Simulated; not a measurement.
# AmO2, PBE +U: a self-consistent calculation at fixed positions

Program: an electronic-structure code (development build), plane waves with its own PAW datasets. The cell is a known structure type with other elements put in, at an estimated volume. It was generated, and needn't be a real material.

## Input

Lengths are in Å, energies in eV and positions fractional. Keys for the starting density, mixing and convergence are left out.

```yaml
crystal:
  lattice:
    - [0.0, 2.69310134, 2.69310134]
    - [2.69310134, 0.0, 2.69310134]
    - [2.69310134, 2.69310134, 0.0]
  atoms:
    - { symbol: Am, position: [0.0, 0.0, 0.0], spin: 5.0 }
    - { symbol: O, position: [0.25, 0.25, 0.25] }
    - { symbol: O, position: [0.75, 0.75, 0.75] }
kpoints:
  mp_grid: { grid: [6, 6, 6], shift: [0.0, 0.0, 0.0] }
magnetization:
  spin_polarized: true
scf:
  occupations: { method: fermi_dirac }
hamiltonian:
  pseudopotentials: { kind: paw }
  xc: pbe
  hubbard:
    projectors: all-electron-ortho-atomic
    sites: [{ species: Am, l: f, u_eff: 7.46 }]
basis:
  ecutwfc: 420
```

## Result

- Free energy: -16750.8266 eV per cell, -5583.6089 eV per atom (its zero depends on the PAW datasets)
- Energy extrapolated to zero smearing: -16750.8046 eV per cell
- Valence electrons: 29
- k-points at the start of the run: 16
- Spin: collinear
- Total spin moment of the cell: about 5.0 μB

Electrons near each atom are the smooth valence density's integral over a sphere (radii in Å: Am 1.40, O 0.95). The spheres may overlap, only waves up to 11 Å⁻¹ are summed, and the values aren't ionic charges. The spin moments are the program's own, from other spheres that don't overlap.

| Atom | Electrons | Spin moment, μB |
|---|---|---|
| Am 1 | 14.48 | 5.23 |
| O 2 | 5.68 | -0.40 |
| O 3 | 5.68 | -0.40 |

Eigenvalues of the Hubbard occupation matrices (spin up; spin down):

- Am 1 5f: 0.10 0.94 0.94 0.94 0.99 0.99 0.99; 0.01 0.01 0.01 0.01 0.01 0.01 0.05

Long-wave Fourier components of the smooth valence density, as the integral over the cell of the density times exp(-iG·r), in electrons:

| h k l | d, Å | Re | Im |
|---|---|---|---|
| 0 0 1 | 3.110 | 8.97 | 0.00 |
| 0 1 0 | 3.110 | 8.97 | 0.00 |
| 1 0 0 | 3.110 | 8.97 | 0.00 |
| 1 1 1 | 3.110 | 8.97 | 0.00 |
| 0 1 1 | 2.693 | -0.81 | 0.00 |
| 1 0 1 | 2.693 | -0.81 | 0.00 |
| 1 1 0 | 2.693 | -0.81 | 0.00 |
| 0 1 -1 | 1.904 | 9.75 | 0.00 |
| 1 0 -1 | 1.904 | 9.75 | 0.00 |
| 1 1 2 | 1.904 | 9.75 | 0.00 |
| 1 -1 0 | 1.904 | 9.75 | 0.00 |
| 1 2 1 | 1.904 | 9.75 | 0.00 |
| 2 1 1 | 1.904 | 9.75 | 0.00 |
| 0 1 2 | 1.624 | 2.71 | 0.00 |

This state isn't known to be the ground state. An open f shell has many self-consistent states, and a run often ends in a higher one.
